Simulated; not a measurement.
# Ho2Ru4, LDA +U: a self-consistent calculation at fixed positions

Program: an electronic-structure code (development build), plane waves with its own PAW datasets. The cell is a known structure type with other elements put in, at an estimated volume. It was generated, and needn't be a real material.

## Input

Lengths are in Å, energies in eV and positions fractional. Keys for the starting density, mixing and convergence are left out.

```yaml
crystal:
  lattice:
    - [0.0, 3.646973, 3.646973]
    - [3.646973, 0.0, 3.646973]
    - [3.646973, 3.646973, 0.0]
  atoms:
    - { symbol: Ho, position: [0.0, 0.0, 0.0] }
    - { symbol: Ho, position: [0.25, 0.25, 0.25] }
    - { symbol: Ru, position: [0.625, 0.625, 0.625] }
    - { symbol: Ru, position: [0.125, 0.625, 0.625] }
    - { symbol: Ru, position: [0.625, 0.625, 0.125] }
    - { symbol: Ru, position: [0.625, 0.125, 0.625] }
kpoints:
  mp_grid: { grid: [4, 4, 4], shift: [0.0, 0.0, 0.0] }
magnetization:
  spin_polarized: false
scf:
  occupations: { method: fermi_dirac, width: 0.0355 }
hamiltonian:
  pseudopotentials: { kind: paw }
  xc: lda
  hubbard:
    projectors: all-electron-ortho-atomic
    sites: [{ species: Ho, l: f, u: 3.91, j: 0.88 }]
basis:
  ecutwfc: 420
```

## Result

- Free energy: -45224.0759 eV per cell, -7537.3460 eV per atom (its zero depends on the PAW datasets)
- Energy extrapolated to zero smearing: -45223.9941 eV per cell
- Valence electrons: 106
- k-points at the start of the run: 36 (the crystal's symmetry wasn't imposed)
- Spin: not polarised

Electrons near each atom are the smooth valence density's integral over a sphere (radii in Å: Ho 1.40, Ru 1.40). The spheres may overlap, only waves up to 11 Å⁻¹ are summed, and the values aren't ionic charges.

| Atom | Electrons |
|---|---|
| Ho 1 | 19.21 |
| Ho 2 | 19.21 |
| Ru 3 | 15.48 |
| Ru 4 | 15.48 |
| Ru 5 | 15.48 |
| Ru 6 | 15.48 |

Eigenvalues of the Hubbard occupation matrices (for one spin):

- Ho 1 4f: 0.43 0.43 0.43 0.99 0.99 0.99 0.99
- Ho 2 4f: 0.43 0.43 0.43 0.99 0.99 0.99 0.99

Long-wave Fourier components of the smooth valence density, as the integral over the cell of the density times exp(-iG·r), in electrons:

| h k l | d, Å | Re | Im |
|---|---|---|---|
| 0 1 0 | 4.211 | -0.87 | 0.87 |
| 1 0 0 | 4.211 | -0.87 | 0.87 |
| 0 0 1 | 4.211 | -0.87 | 0.87 |
| 1 1 1 | 4.211 | -0.87 | -0.87 |
| 0 1 -1 | 2.579 | 24.0 | 0.00 |
| 1 0 -1 | 2.579 | 24.0 | 0.00 |
| 1 -1 0 | 2.579 | 24.0 | 0.00 |
| 1 1 2 | 2.579 | 24.0 | 0.00 |
| 1 2 1 | 2.579 | 24.0 | 0.00 |
| 2 1 1 | 2.579 | 24.0 | 0.00 |
| 0 2 1 | 2.199 | 19.9 | 19.9 |
| 1 1 -1 | 2.199 | 19.9 | -19.9 |
| 1 2 0 | 2.199 | 19.9 | 19.9 |
| 1 -1 1 | 2.199 | 19.9 | -19.9 |

This state isn't known to be the ground state. Spin polarisation was switched off, and a magnetic state may lie much lower.
